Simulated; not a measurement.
# IrLi2Ge2, r2SCAN: a self-consistent calculation at fixed positions

Program: an electronic-structure code (development build), plane waves with its own PAW datasets. The cell is a known structure type with other elements put in, at an estimated volume. It was generated, and needn't be a real material.

## Input

Lengths are in Å, energies in eV and positions fractional. Keys for the starting density, mixing and convergence are left out.

```yaml
crystal:
  lattice:
    - [0.0, 3.18318, 0.0]
    - [4.287385, 0.0, 0.0]
    - [2.143693, 1.59159, -5.169375]
  atoms:
    - { symbol: Ir, position: [0.0, 0.5, 0.0] }
    - { symbol: Li, position: [0.293, 0.793, 0.414] }
    - { symbol: Li, position: [0.707, 0.207, 0.586] }
    - { symbol: Ge, position: [0.356, 0.356, 0.288] }
    - { symbol: Ge, position: [0.644, 0.644, 0.712] }
kpoints:
  mp_grid: { grid: [6, 5, 4], shift: [0.5, 0.0, 0.0] }
magnetization:
  spin_polarized: false
scf:
  occupations: { method: cold, width: 0.0101 }
  lower_state_search: "off"
hamiltonian:
  pseudopotentials: { kind: paw }
  xc: r2scan
basis:
  ecutwfc: 500
```

## Result

- Free energy: -20960.3986 eV per cell, -4192.0797 eV per atom (its zero depends on the PAW datasets)
- Energy extrapolated to zero smearing: -20960.3986 eV per cell
- Valence electrons: 51
- k-points at the start of the run: 60
- Spin: not polarised

Electrons near each atom are the smooth valence density's integral over a sphere (radii in Å: Ir 1.40, Li 1.40, Ge 1.40). The spheres may overlap, only waves up to 11 Å⁻¹ are summed, and the values aren't ionic charges.

| Atom | Electrons |
|---|---|
| Ir 1 | 16.87 |
| Li 2 | 3.58 |
| Li 3 | 3.58 |
| Ge 4 | 13.90 |
| Ge 5 | 13.90 |

Long-wave Fourier components of the smooth valence density, as its integral over the cell times exp(-iG·r), in electrons:

| h k l | d, Å | Re | Im |
|---|---|---|---|
| 0 0 1 | 5.169 | 4.18 | 0.00 |
| 0 1 1 | 3.960 | -24.9 | 0.00 |
| 0 1 0 | 3.960 | -24.9 | 0.00 |
| 1 0 0 | 3.042 | -2.75 | 0.00 |
| 1 0 1 | 3.042 | -2.75 | 0.00 |
| 0 1 2 | 2.686 | 5.19 | 0.00 |
| 0 1 -1 | 2.686 | 5.19 | 0.00 |
| 0 0 2 | 2.585 | -5.31 | 0.00 |
| 1 1 1 | 2.556 | 5.82 | 0.00 |
| 1 -1 0 | 2.556 | 5.83 | 0.00 |
| 1 0 2 | 2.338 | 24.6 | 0.00 |
| 1 0 -1 | 2.338 | 24.6 | 0.00 |
| 1 1 0 | 2.291 | -8.31 | 0.00 |
| 1 1 2 | 2.291 | -8.30 | 0.00 |

This state isn't known to be the ground state.
